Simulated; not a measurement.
# CsTeAg5S2Br, a composed functional: a self-consistent calculation at fixed positions

Program: an electronic-structure code (development build), plane waves with its own PAW datasets. The cell is a crystal's, with a point defect. It was generated, and needn't be a real material.

## Input

Lengths are in Å, energies in eV and positions fractional. Keys for the starting density, mixing and convergence are left out.

```yaml
crystal:
  lattice:
    - [4.354933, 0.026778, -0.045229]
    - [0.026778, 4.385444, 0.042938]
    - [-0.118523, 0.112518, 11.525921]
  atoms:
    - { symbol: Cs, position: [0.497229, 0.499111, 0.522479] }
    - { symbol: Te, position: [0.441088, 0.493789, 0.99968] }
    - { symbol: Ag, position: [0.049785, 0.976154, 0.989716] }
    - { symbol: Ag, position: [0.032949, 0.509299, 0.208073] }
    - { symbol: Ag, position: [0.491567, 0.057476, 0.203695] }
    - { symbol: Ag, position: [0.043986, 0.505468, 0.799776] }
    - { symbol: Ag, position: [0.443092, 0.958686, 0.801907] }
    - { symbol: S, position: [0.975978, 0.03542, 0.328046] }
    - { symbol: S, position: [0.957437, 0.971497, 0.675431] }
    - { symbol: Br, position: [0.557377, 0.47401, 0.807938] }
kpoints:
  mp_grid: { grid: [4, 4, 2], shift: [0.0, 0.5, 0.5] }
magnetization:
  spin_polarized: false
scf:
  occupations: { method: fermi_dirac, width: 0.0826 }
  lower_state_search: "off"
hamiltonian:
  pseudopotentials: { kind: paw }
  xc:
    exchange: { pbe: { weight: 1.0, kappa: 0.909, mu: 0.2324 } }
    correlation: pbesol
total_charge: -2
basis:
  ecutwfc: 420
```

## Result

- Free energy: -55339.1763 eV per cell, -5533.9176 eV per atom (its zero depends on the PAW datasets)
- Energy extrapolated to zero smearing: -55339.1536 eV per cell
- Valence electrons: 141
- k-points at the start of the run: 16
- Spin: not polarised

Electrons near each atom are the smooth valence density's integral over a sphere (radii in Å: Cs 1.40, Te 1.40, Ag 1.40, S 1.32, Br 1.40). The spheres may overlap, only waves up to 11 Å⁻¹ are summed, and the values aren't ionic charges.

| Atom | Electrons |
|---|---|
| Cs 1 | 6.77 |
| Te 2 | 14.50 |
| Ag 3 | 18.18 |
| Ag 4 | 18.12 |
| Ag 5 | 18.11 |
| Ag 6 | 18.88 |
| Ag 7 | 18.76 |
| S 8 | 5.40 |
| S 9 | 5.51 |
| Br 10 | 7.68 |

Long-wave Fourier components of the smooth valence density, as its integral over the cell times exp(-iG·r), in electrons:

| h k l | d, Å | Re | Im |
|---|---|---|---|
| 0 0 1 | 11.522 | 44.3 | 8.04 |
| 0 0 2 | 5.761 | -28.9 | 6.40 |
| 0 1 0 | 4.385 | 0.43 | 0.83 |
| 1 0 0 | 4.354 | 2.43 | -19.5 |
| 0 1 1 | 4.125 | -6.43 | -1.28 |
| 1 0 -1 | 4.101 | -1.09 | -10.2 |
| 0 1 -1 | 4.071 | 12.2 | 4.76 |
| 1 0 1 | 4.045 | 6.06 | -15.8 |
| 0 0 3 | 3.841 | -20.0 | 5.56 |
| 0 1 2 | 3.523 | -3.54 | 2.76 |
| 1 0 -2 | 3.509 | -5.64 | -1.26 |
| 0 1 -2 | 3.456 | 3.61 | 1.85 |
| 1 0 2 | 3.439 | 1.19 | 1.59 |
| 1 1 0 | 3.109 | -14.4 | 6.09 |

This state isn't known to be the ground state.
